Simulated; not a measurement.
# Gd2Co4B2C2, PBE +U: a self-consistent calculation at fixed positions

Program: an electronic-structure code (development build), plane waves with its own PAW datasets. The cell is a known structure type with other elements put in, at an estimated volume. It was generated, and needn't be a real material.

## Input

Lengths are in Å, energies in eV and positions fractional. Keys for the starting density, mixing and convergence are left out.

```yaml
crystal:
  lattice:
    - [3.62681707, 0.0, 0.0]
    - [1.81340904, -5.24089271, 0.0]
    - [0.0, 0.0, -6.77731855]
  atoms:
    - { symbol: Gd, position: [0.04809, 0.90382, 0.75], spin: 7.0 }
    - { symbol: Gd, position: [0.95191, 0.09618, 0.25], spin: -7.0 }
    - { symbol: Co, position: [0.66488, 0.67024, 0.44238], spin: 3.0 }
    - { symbol: Co, position: [0.33512, 0.32976, 0.94238], spin: -3.0 }
    - { symbol: Co, position: [0.33512, 0.32976, 0.55762], spin: 3.0 }
    - { symbol: Co, position: [0.66488, 0.67024, 0.05762], spin: -3.0 }
    - { symbol: B, position: [0.76927, 0.46146, 0.75] }
    - { symbol: B, position: [0.23073, 0.53854, 0.25] }
    - { symbol: C, position: [0.5, 0.0, 0.0] }
    - { symbol: C, position: [0.5, 0.0, 0.5] }
kpoints:
  mp_grid: { grid: [5, 4, 3], shift: [0.5, 0.0, 0.5] }
magnetization:
  spin_polarized: true
scf:
  occupations: { method: fermi_dirac }
hamiltonian:
  pseudopotentials: { kind: paw }
  xc: pbe
  hubbard:
    projectors: all-electron-ortho-atomic
    sites:
      - { species: Co, l: d, u_eff: 4.63 }
      - { species: Gd, l: f, u_eff: 3.44 }
basis:
  ecutwfc: 420
```

## Result

- Free energy: -39971.0095 eV per cell, -3997.1009 eV per atom (its zero depends on the PAW datasets)
- Energy extrapolated to zero smearing: -39970.9520 eV per cell
- Valence electrons: 118
- k-points at the start of the run: 31
- Spin: collinear
- Total spin moment of the cell: about -14.0 μB

Electrons near each atom are the smooth valence density's integral over a sphere (radii in Å: Gd 1.40, Co 1.39, B 1.15, C 1.06). The spheres may overlap, only waves up to 11 Å⁻¹ are summed, and the values aren't ionic charges. The spin moments are the program's own, from other spheres that don't overlap.

| Atom | Electrons | Spin moment, μB |
|---|---|---|
| Gd 1 | 15.88 | -6.92 |
| Gd 2 | 15.88 | -6.92 |
| Co 3 | 17.08 | -1.53 |
| Co 4 | 17.08 | -1.53 |
| Co 5 | 17.07 | 1.57 |
| Co 6 | 17.07 | 1.57 |
| B 7 | 2.55 | 0.01 |
| B 8 | 2.55 | 0.01 |
| C 9 | 4.09 | 0.04 |
| C 10 | 4.09 | 0.04 |

Long-wave Fourier components of the smooth valence density, as its integral over the cell times exp(-iG·r), in electrons:

| h k l | d, Å | Re | Im |
|---|---|---|---|
| 0 1 0 | 5.241 | -2.85 | 0.00 |
| 0 1 1 | 4.146 | 3.85 | -0.01 |
| 0 1 -1 | 4.146 | -3.85 | -0.01 |
| 1 0 0 | 3.427 | -10.2 | 0.00 |
| 1 1 0 | 3.427 | -10.2 | 0.00 |
| 0 0 2 | 3.389 | 19.0 | 0.00 |
| 1 0 1 | 3.059 | 19.0 | 0.00 |
| 1 0 -1 | 3.059 | -19.0 | 0.00 |
| 1 1 1 | 3.059 | -19.0 | 0.00 |
| 1 1 -1 | 3.059 | 19.0 | 0.00 |
| 0 1 2 | 2.846 | -27.0 | 0.00 |
| 0 1 -2 | 2.846 | -27.0 | 0.00 |
| 0 2 0 | 2.620 | -12.9 | 0.00 |
| 1 -1 0 | 2.516 | 51.6 | 0.00 |

This state isn't known to be the ground state.
